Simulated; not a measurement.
# Fe2O4H2, r2SCAN +U: a self-consistent calculation at fixed positions

Program: an electronic-structure code (development build), plane waves with its own PAW datasets. The cell is a known structure type with other elements put in, at an estimated volume. It was generated, and needn't be a real material.

## Input

Lengths are in Å, energies in eV and positions fractional. Keys for the starting density, mixing and convergence are left out.

```yaml
crystal:
  lattice:
    - [-3.85880703, 0.0, 0.0]
    - [0.0, 0.0, 3.05114974]
    - [0.0, 6.18206811, 1.52557487]
  atoms:
    - { symbol: Fe, position: [0.75, 0.19, 0.62] }
    - { symbol: Fe, position: [0.25, 0.81, 0.38] }
    - { symbol: O, position: [0.75, 0.81, 0.38] }
    - { symbol: O, position: [0.25, 0.19, 0.62] }
    - { symbol: O, position: [0.75, 0.577, 0.846] }
    - { symbol: O, position: [0.25, 0.423, 0.154] }
    - { symbol: H, position: [0.0, 0.0, 0.0] }
    - { symbol: H, position: [0.5, 0.0, 0.0] }
kpoints:
  mp_grid: { grid: [5, 6, 3], shift: [0.0, 0.0, 0.5] }
magnetization:
  spin_polarized: true
scf:
  occupations: { method: fermi_dirac }
hamiltonian:
  pseudopotentials: { kind: paw }
  xc: r2scan
  hubbard:
    projectors: all-electron-ortho-atomic
    sites: [{ species: Fe, l: d, u: 7.68, j: 0.61 }]
basis:
  ecutwfc: 500
```

## Result

- Free energy: -11265.0303 eV per cell, -1408.1288 eV per atom (its zero depends on the PAW datasets)
- Energy extrapolated to zero smearing: -11265.0258 eV per cell
- Valence electrons: 58
- k-points at the start of the run: 30
- Spin: collinear
- Total spin moment of the cell: about 10.0 μB

Electrons near each atom are the smooth valence density's integral over a sphere (radii in Å: Fe 1.40, O 0.95, H 0.66). The spheres may overlap, only waves up to 11 Å⁻¹ are summed, and the values aren't ionic charges. The spin moments are the program's own, from other spheres that don't overlap.

| Atom | Electrons | Spin moment, μB |
|---|---|---|
| Fe 1 | 15.72 | 4.01 |
| Fe 2 | 15.72 | 4.01 |
| O 3 | 5.81 | 0.31 |
| O 4 | 5.81 | 0.31 |
| O 5 | 5.54 | 0.21 |
| O 6 | 5.54 | 0.21 |
| H 7 | 0.32 | 0.03 |
| H 8 | 0.32 | 0.03 |

Long-wave Fourier components of the smooth valence density, as its integral over the cell times exp(-iG·r), in electrons:

| h k l | d, Å | Re | Im |
|---|---|---|---|
| 0 0 1 | 6.182 | -21.0 | 0.00 |
| 1 0 1 | 3.273 | -17.0 | 0.00 |
| 1 0 -1 | 3.273 | 17.0 | 0.00 |
| 0 0 2 | 3.091 | -0.32 | 0.00 |
| 0 1 0 | 2.962 | 4.28 | 0.00 |
| 0 1 1 | 2.962 | 4.28 | 0.00 |
| 0 1 2 | 2.452 | -24.9 | 0.00 |
| 0 1 -1 | 2.452 | -24.9 | 0.00 |
| 1 0 2 | 2.413 | 4.82 | 0.00 |
| 1 0 -2 | 2.413 | -4.82 | 0.00 |
| 1 1 0 | 2.350 | 7.36 | 0.00 |
| 1 1 1 | 2.350 | -7.36 | 0.00 |
| 1 -1 0 | 2.350 | -7.36 | 0.00 |
| 1 -1 -1 | 2.350 | 7.36 | 0.00 |

This state isn't known to be the ground state.
